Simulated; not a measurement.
# SiF4Ga2B2O6, a composed functional: a self-consistent calculation at fixed positions

Program: an electronic-structure code (development build), plane waves with its own PAW datasets. The cell is a stack of two films. It was generated, and needn't be a real material.

## Input

Lengths are in Å, energies in eV and positions fractional. Keys for the starting density, mixing and convergence are left out.

```yaml
crystal:
  lattice:
    - [4.570945, 0.015761, 0.004609]
    - [-1.915459, -4.614525, 0.001223]
    - [0.007919, -0.00535, 7.859602]
  atoms:
    - { symbol: Si, position: [0.084741, 0.30401, 0.083825] }
    - { symbol: F, position: [0.291958, 0.475421, 0.255314] }
    - { symbol: F, position: [0.795083, 0.974868, 0.383703] }
    - { symbol: F, position: [0.746642, 0.290047, 0.073087] }
    - { symbol: F, position: [0.098818, 0.948975, 0.068704] }
    - { symbol: Ga, position: [0.244001, 0.185142, 0.89734] }
    - { symbol: Ga, position: [0.495995, 0.785863, 0.640647] }
    - { symbol: B, position: [0.182509, 0.112239, 0.526984] }
    - { symbol: B, position: [0.847169, 0.487453, 0.77479] }
    - { symbol: O, position: [0.732266, 0.914838, 0.881775] }
    - { symbol: O, position: [0.304528, 0.052827, 0.659808] }
    - { symbol: O, position: [0.878215, 0.088906, 0.525477] }
    - { symbol: O, position: [0.677692, 0.419959, 0.921283] }
    - { symbol: O, position: [0.768771, 0.562991, 0.622074] }
    - { symbol: O, position: [0.183784, 0.513766, 0.753845] }
kpoints:
  mp_grid: { grid: [4, 4, 3], shift: [0.5, 0.0, 0.0] }
magnetization:
  spin_polarized: false
scf:
  occupations: { method: fermi_dirac }
  lower_state_search: "off"
hamiltonian:
  pseudopotentials: { kind: paw }
  xc: { exchange: { slater: 0.29, pbe: 0.71 }, correlation: pbe }
basis:
  ecutwfc: 420
```

## Result

- Free energy: -14988.3314 eV per cell, -999.2221 eV per atom (its zero depends on the PAW datasets)
- Energy extrapolated to zero smearing: -14988.2377 eV per cell
- Valence electrons: 100
- k-points at the start of the run: 24
- Spin: not polarised

Electrons near each atom are the smooth valence density's integral over a sphere (radii in Å: Si 1.40, F 0.96, Ga 1.40, B 1.15, O 0.95). The spheres may overlap, only waves up to 11 Å⁻¹ are summed, and the values aren't ionic charges.

| Atom | Electrons |
|---|---|
| Si 1 | 6.79 |
| F 2 | 6.72 |
| F 3 | 7.06 |
| F 4 | 7.02 |
| F 5 | 6.82 |
| Ga 6 | 13.67 |
| Ga 7 | 13.01 |
| B 8 | 4.83 |
| B 9 | 5.12 |
| O 10 | 5.51 |
| O 11 | 6.00 |
| O 12 | 6.32 |
| O 13 | 6.03 |
| O 14 | 5.85 |
| O 15 | 5.86 |

Long-wave Fourier components of the smooth valence density, as its integral over the cell times exp(-iG·r), in electrons:

| h k l | d, Å | Re | Im |
|---|---|---|---|
| 0 0 1 | 7.860 | 6.24 | 23.2 |
| 0 1 0 | 4.608 | 8.76 | -8.60 |
| 1 0 0 | 4.216 | 0.07 | -0.63 |
| 0 1 1 | 3.978 | -9.74 | -15.8 |
| 0 1 -1 | 3.973 | 0.72 | -16.9 |
| 1 -1 0 | 3.966 | 12.8 | 9.18 |
| 0 0 2 | 3.930 | 4.69 | -6.33 |
| 1 0 1 | 3.719 | 7.85 | -14.0 |
| 1 0 -1 | 3.711 | 2.30 | 2.57 |
| 1 -1 1 | 3.542 | 7.52 | -15.8 |
| 1 -1 -1 | 3.539 | -1.11 | -15.4 |
| 0 1 2 | 2.992 | 26.1 | -6.80 |
| 0 1 -2 | 2.988 | 3.69 | -11.8 |
| 1 0 2 | 2.878 | 5.87 | 17.6 |

This state isn't known to be the ground state.
